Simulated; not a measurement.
# OCSH2, r2SCAN: a self-consistent calculation at fixed positions

Program: an electronic-structure code (development build), plane waves with its own PAW datasets. The system is an isolated atom, molecule or cluster in a periodic box.

## Input

Lengths are in Å, energies in eV and positions fractional. Keys for the starting density, mixing and convergence are left out.

```yaml
crystal:
  lattice:
    - [9.737875, 0.0, 0.0]
    - [0.0, 8.881137, 0.0]
    - [0.0, 0.0, 10.48014]
  atoms:
    - { symbol: O, position: [0.544367777, 0.431490797, 0.582301732] }
    - { symbol: C, position: [0.494683258, 0.521360207, 0.48560809] }
    - { symbol: S, position: [0.591968082, 0.561560247, 0.365656287] }
    - { symbol: H, position: [0.606471741, 0.485442774, 0.634343713] }
    - { symbol: H, position: [0.393528259, 0.568509203, 0.48889014] }
kpoints:
  mp_grid: { grid: [1, 1, 1], shift: [0.0, 0.0, 0.0] }
magnetization:
  spin_polarized: false
scf:
  occupations: { method: cold, width: 0.0172 }
  lower_state_search: "off"
hamiltonian:
  pseudopotentials: { kind: paw }
  xc: r2scan
basis:
  ecutwfc: 500
```

## Result

- Free energy: -1755.9684 eV per cell, -351.1937 eV per atom (its zero depends on the PAW datasets)
- Energy extrapolated to zero smearing: -1755.9684 eV per cell
- Valence electrons: 18
- k-points at the start of the run: 1
- Spin: not polarised

Electrons near each atom are the smooth valence density's integral over a sphere (radii in Å: O 0.95, C 1.06, S 1.32, H 0.66). The spheres may overlap, only waves up to 11 Å⁻¹ are summed, and the values aren't ionic charges.

| Atom | Electrons |
|---|---|
| O 1 | 6.03 |
| C 2 | 4.62 |
| S 3 | 5.64 |
| H 4 | 1.09 |
| H 5 | 0.90 |

Long-wave Fourier components of the smooth valence density, as its integral over the cell times exp(-iG·r), in electrons:

| h k l | d, Å | Re | Im |
|---|---|---|---|
| 0 0 1 | 10.480 | -14.2 | -1.16 |
| 1 0 0 | 9.738 | -15.5 | 4.52 |
| 0 1 0 | 8.881 | -15.7 | 0.35 |
| 1 0 1 | 7.134 | 13.3 | -2.54 |
| 1 0 -1 | 7.134 | 11.4 | -3.49 |
| 0 1 1 | 6.776 | 15.3 | 0.92 |
| 0 1 -1 | 6.776 | 9.59 | -0.76 |
| 1 1 0 | 6.562 | 13.5 | -3.84 |
| 1 -1 0 | 6.562 | 13.6 | -3.87 |
| 1 1 1 | 5.562 | -14.3 | 3.04 |
| 1 1 -1 | 5.562 | -7.85 | 1.52 |
| 1 -1 1 | 5.562 | -9.05 | 1.56 |
| 1 -1 -1 | 5.562 | -12.3 | 4.19 |
| 0 0 2 | 5.240 | 6.17 | -0.12 |

This state isn't known to be the ground state.
